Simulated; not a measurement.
# C8Sc6Ir2, a composed functional: a self-consistent calculation at fixed positions

Program: an electronic-structure code (development build), plane waves with its own PAW datasets. The cell is strained, with displaced atoms. It was generated, and needn't be a real material.

## Input

Lengths are in Å, energies in eV and positions fractional. Keys for the starting density, mixing and convergence are left out.

```yaml
crystal:
  lattice:
    - [5.659772, -0.016425, 0.006498]
    - [2.847838, -6.177263, 0.0203]
    - [1.491902, 0.010695, -5.449929]
  atoms:
    - { symbol: C, position: [0.291273, 0.277657, 0.920816] }
    - { symbol: C, position: [0.471786, 0.258725, 0.069244] }
    - { symbol: C, position: [0.690961, 0.753053, 0.076687] }
    - { symbol: C, position: [0.557295, 0.72713, 0.907289] }
    - { symbol: C, position: [0.020042, 0.759741, 0.4325] }
    - { symbol: C, position: [0.208677, 0.761177, 0.584825] }
    - { symbol: C, position: [0.944105, 0.250953, 0.574487] }
    - { symbol: C, position: [0.788865, 0.243381, 0.435795] }
    - { symbol: Sc, position: [0.198961, 0.626397, 0.008337] }
    - { symbol: Sc, position: [0.812875, 0.369416, 0.010094] }
    - { symbol: Sc, position: [0.28988, 0.397219, 0.498154] }
    - { symbol: Sc, position: [0.691802, 0.59285, 0.520379] }
    - { symbol: Sc, position: [0.781864, 0.000255, 0.769714] }
    - { symbol: Sc, position: [0.212485, 0.00037, 0.261146] }
    - { symbol: Ir, position: [0.261412, 0.998842, 0.736686] }
    - { symbol: Ir, position: [0.743101, 0.994101, 0.290975] }
kpoints:
  mp_grid: { grid: [4, 3, 4], shift: [0.0, 0.0, 0.0] }
magnetization:
  spin_polarized: false
scf:
  occupations: { method: gaussian, width: 0.0588 }
  lower_state_search: "off"
hamiltonian:
  pseudopotentials: { kind: paw }
  xc: { exchange: { pbe: 0.35, rpbe: 0.65 }, correlation: lyp }
basis:
  ecutwfc: 420
```

## Result

- Free energy: -38717.7426 eV per cell, -2419.8589 eV per atom (its zero depends on the PAW datasets)
- Energy extrapolated to zero smearing: -38717.7379 eV per cell
- Valence electrons: 132
- k-points at the start of the run: 26
- Spin: not polarised

Electrons near each atom are the smooth valence density's integral over a sphere (radii in Å: C 1.06, Sc 1.40, Ir 1.40). The spheres may overlap, only waves up to 11 Å⁻¹ are summed, and the values aren't ionic charges.

| Atom | Electrons |
|---|---|
| C 1 | 4.07 |
| C 2 | 4.12 |
| C 3 | 4.07 |
| C 4 | 4.15 |
| C 5 | 4.17 |
| C 6 | 4.11 |
| C 7 | 4.40 |
| C 8 | 4.42 |
| Sc 9 | 9.84 |
| Sc 10 | 9.83 |
| Sc 11 | 9.76 |
| Sc 12 | 9.91 |
| Sc 13 | 10.03 |
| Sc 14 | 9.98 |
| Ir 15 | 16.28 |
| Ir 16 | 16.39 |

Long-wave Fourier components of the smooth valence density, as its integral over the cell times exp(-iG·r), in electrons:

| h k l | d, Å | Re | Im |
|---|---|---|---|
| 0 1 0 | 6.169 | 19.5 | -0.02 |
| 0 0 1 | 5.452 | -4.56 | 1.44 |
| 1 1 0 | 5.006 | 5.18 | -0.20 |
| 1 0 0 | 4.980 | 2.65 | 0.79 |
| 1 1 1 | 4.224 | 14.0 | -0.35 |
| 1 0 1 | 4.221 | 9.86 | -2.30 |
| 0 1 -1 | 4.096 | -2.74 | 0.34 |
| 0 1 1 | 4.074 | -3.79 | -0.19 |
| 1 1 -1 | 3.314 | -12.4 | 0.25 |
| 1 0 -1 | 3.301 | -12.7 | 0.32 |
| 1 2 0 | 3.296 | 0.74 | 0.84 |
| 1 -1 0 | 3.274 | 1.26 | 1.21 |
| 0 2 0 | 3.084 | 18.1 | 2.06 |
| 1 2 1 | 3.036 | -7.84 | 0.60 |

This state isn't known to be the ground state.
